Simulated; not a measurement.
# V2N6Ca5, a composed functional: a self-consistent calculation at fixed positions

Program: an electronic-structure code (development build), plane waves with its own PAW datasets. The cell is a crystal's, with a point defect. It was generated, and needn't be a real material.

## Input

Lengths are in Å, energies in eV and positions fractional. Keys for the starting density, mixing and convergence are left out.

```yaml
crystal:
  lattice:
    - [4.46012, 5.351597, 0.018353]
    - [4.237877, -5.168665, -0.038231]
    - [0.011781, -0.027605, -5.202144]
  atoms:
    - { symbol: V, position: [0.304682, 0.694403, 0.749758] }
    - { symbol: V, position: [0.690495, 0.302808, 0.242633] }
    - { symbol: "N", position: [0.134536, 0.875464, 0.744737] }
    - { symbol: "N", position: [0.869275, 0.132055, 0.249445] }
    - { symbol: "N", position: [0.169371, 0.430355, 0.752651] }
    - { symbol: "N", position: [0.823226, 0.568806, 0.257444] }
    - { symbol: "N", position: [0.431616, 0.180845, 0.24337] }
    - { symbol: "N", position: [0.566618, 0.815784, 0.744296] }
    - { symbol: Ca, position: [0.111352, 0.901089, 0.257106] }
    - { symbol: Ca, position: [0.887835, 0.109716, 0.749855] }
    - { symbol: Ca, position: [0.597179, 0.825167, 0.254566] }
    - { symbol: Ca, position: [0.402578, 0.171849, 0.755267] }
    - { symbol: Ca, position: [0.826002, 0.590246, 0.754423] }
kpoints:
  mp_grid: { grid: [3, 3, 4], shift: [0.5, 0.5, 0.0] }
magnetization:
  spin_polarized: false
scf:
  occupations: { method: fermi_dirac, width: 0.0472 }
  lower_state_search: "off"
hamiltonian:
  pseudopotentials: { kind: paw }
  xc: { exchange: rpbe, correlation: lyp }
basis:
  ecutwfc: 420
```

## Result

- Free energy: -17273.5172 eV per cell, -1328.7321 eV per atom (its zero depends on the PAW datasets)
- Energy extrapolated to zero smearing: -17273.4923 eV per cell
- Valence electrons: 106
- k-points at the start of the run: 19
- Spin: not polarised

Electrons near each atom are the smooth valence density's integral over a sphere (radii in Å: V 1.40, N 1.02, Ca 1.40). The spheres may overlap, only waves up to 11 Å⁻¹ are summed, and the values aren't ionic charges.

| Atom | Electrons |
|---|---|
| V 1 | 13.11 |
| V 2 | 13.20 |
| N 3 | 4.87 |
| N 4 | 4.81 |
| N 5 | 4.71 |
| N 6 | 4.78 |
| N 7 | 4.76 |
| N 8 | 4.82 |
| Ca 9 | 8.46 |
| Ca 10 | 8.48 |
| Ca 11 | 8.50 |
| Ca 12 | 8.49 |
| Ca 13 | 8.48 |

Long-wave Fourier components of the smooth valence density, as its integral over the cell times exp(-iG·r), in electrons:

| h k l | d, Å | Re | Im |
|---|---|---|---|
| 1 0 0 | 6.842 | -2.98 | 7.50 |
| 0 1 0 | 6.564 | 8.23 | 3.79 |
| 1 -1 0 | 5.256 | -11.7 | -7.80 |
| 0 0 1 | 5.202 | 0.13 | 7.74 |
| 1 1 0 | 4.346 | 10.5 | -4.23 |
| 1 0 -1 | 4.147 | -22.4 | -3.20 |
| 1 0 1 | 4.135 | 21.3 | 3.81 |
| 0 1 1 | 4.098 | -12.5 | -7.53 |
| 0 1 -1 | 4.056 | 11.5 | 4.58 |
| 1 -1 -1 | 3.718 | 13.1 | -0.34 |
| 1 -1 1 | 3.678 | -13.8 | -0.69 |
| 2 0 0 | 3.421 | -10.8 | 4.38 |
| 1 1 1 | 3.343 | -2.20 | -4.74 |
| 1 1 -1 | 3.327 | 2.01 | 5.68 |

This state isn't known to be the ground state.
